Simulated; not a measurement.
# Te4Rb4Co2, PBE: a self-consistent calculation at fixed positions

Program: an electronic-structure code (development build), plane waves with its own PAW datasets. The cell is a known structure type with other elements put in, then strained and with its atoms displaced. It was generated, and needn't be a real material.

## Input

Lengths are in Å, energies in eV and positions fractional. Keys for the starting density, mixing and convergence are left out.

```yaml
crystal:
  lattice:
    - [-0.004323, -0.000448, 7.026438]
    - [7.674593, 0.012995, -0.004738]
    - [3.851807, 7.319811, -3.516055]
  atoms:
    - { symbol: Te, position: [0.890132, 0.32217, 0.769267] }
    - { symbol: Te, position: [0.10232, 0.719798, 0.18844] }
    - { symbol: Te, position: [0.633354, 0.071647, 0.208541] }
    - { symbol: Te, position: [0.388223, 0.920721, 0.787326] }
    - { symbol: Rb, position: [0.168627, 0.159185, 0.314209] }
    - { symbol: Rb, position: [0.855175, 0.767087, 0.721765] }
    - { symbol: Rb, position: [0.360031, 0.453803, 0.720523] }
    - { symbol: Rb, position: [0.645819, 0.539537, 0.294798] }
    - { symbol: Co, position: [0.253416, 0.020097, 0.98567] }
    - { symbol: Co, position: [0.772968, 0.997844, 0.988695] }
kpoints:
  mp_grid: { grid: [3, 3, 3], shift: [0.5, 0.0, 0.0] }
magnetization:
  spin_polarized: false
scf:
  occupations: { method: fermi_dirac }
  lower_state_search: "off"
hamiltonian:
  pseudopotentials: { kind: paw }
  xc: pbe
basis:
  ecutwfc: 420
```

## Result

- Free energy: -51245.4378 eV per cell, -5124.5438 eV per atom (its zero depends on the PAW datasets)
- Energy extrapolated to zero smearing: -51245.1885 eV per cell
- Valence electrons: 134
- k-points at the start of the run: 14
- Spin: not polarised

Electrons near each atom are the smooth valence density's integral over a sphere (radii in Å: Te 1.40, Rb 1.40, Co 1.39). The spheres may overlap, only waves up to 11 Å⁻¹ are summed, and the values aren't ionic charges.

| Atom | Electrons |
|---|---|
| Te 1 | 14.12 |
| Te 2 | 14.12 |
| Te 3 | 14.08 |
| Te 4 | 14.11 |
| Rb 5 | 7.46 |
| Rb 6 | 7.47 |
| Rb 7 | 7.46 |
| Rb 8 | 7.46 |
| Co 9 | 16.17 |
| Co 10 | 16.21 |

Long-wave Fourier components of the smooth valence density, as its integral over the cell times exp(-iG·r), in electrons:

| h k l | d, Å | Re | Im |
|---|---|---|---|
| 0 0 1 | 7.313 | 38.6 | 4.34 |
| 0 1 1 | 6.805 | 41.8 | -1.42 |
| 0 1 0 | 6.786 | 38.7 | 0.83 |
| 1 0 -1 | 6.334 | 0.32 | -0.73 |
| 1 0 0 | 6.333 | 2.86 | 1.35 |
| 1 -1 -1 | 5.186 | -2.96 | 2.60 |
| 1 1 0 | 5.179 | -2.51 | -1.82 |
| 1 -1 -2 | 4.235 | 24.5 | -5.25 |
| 1 1 1 | 4.231 | 25.8 | 0.17 |
| 1 -1 0 | 4.225 | -18.8 | -4.88 |
| 1 1 -1 | 4.222 | -23.8 | 9.60 |
| 0 1 2 | 4.122 | 32.9 | 3.49 |
| 0 1 -1 | 4.109 | 29.0 | 5.61 |
| 1 0 -2 | 4.006 | -0.62 | 0.44 |

This state isn't known to be the ground state.
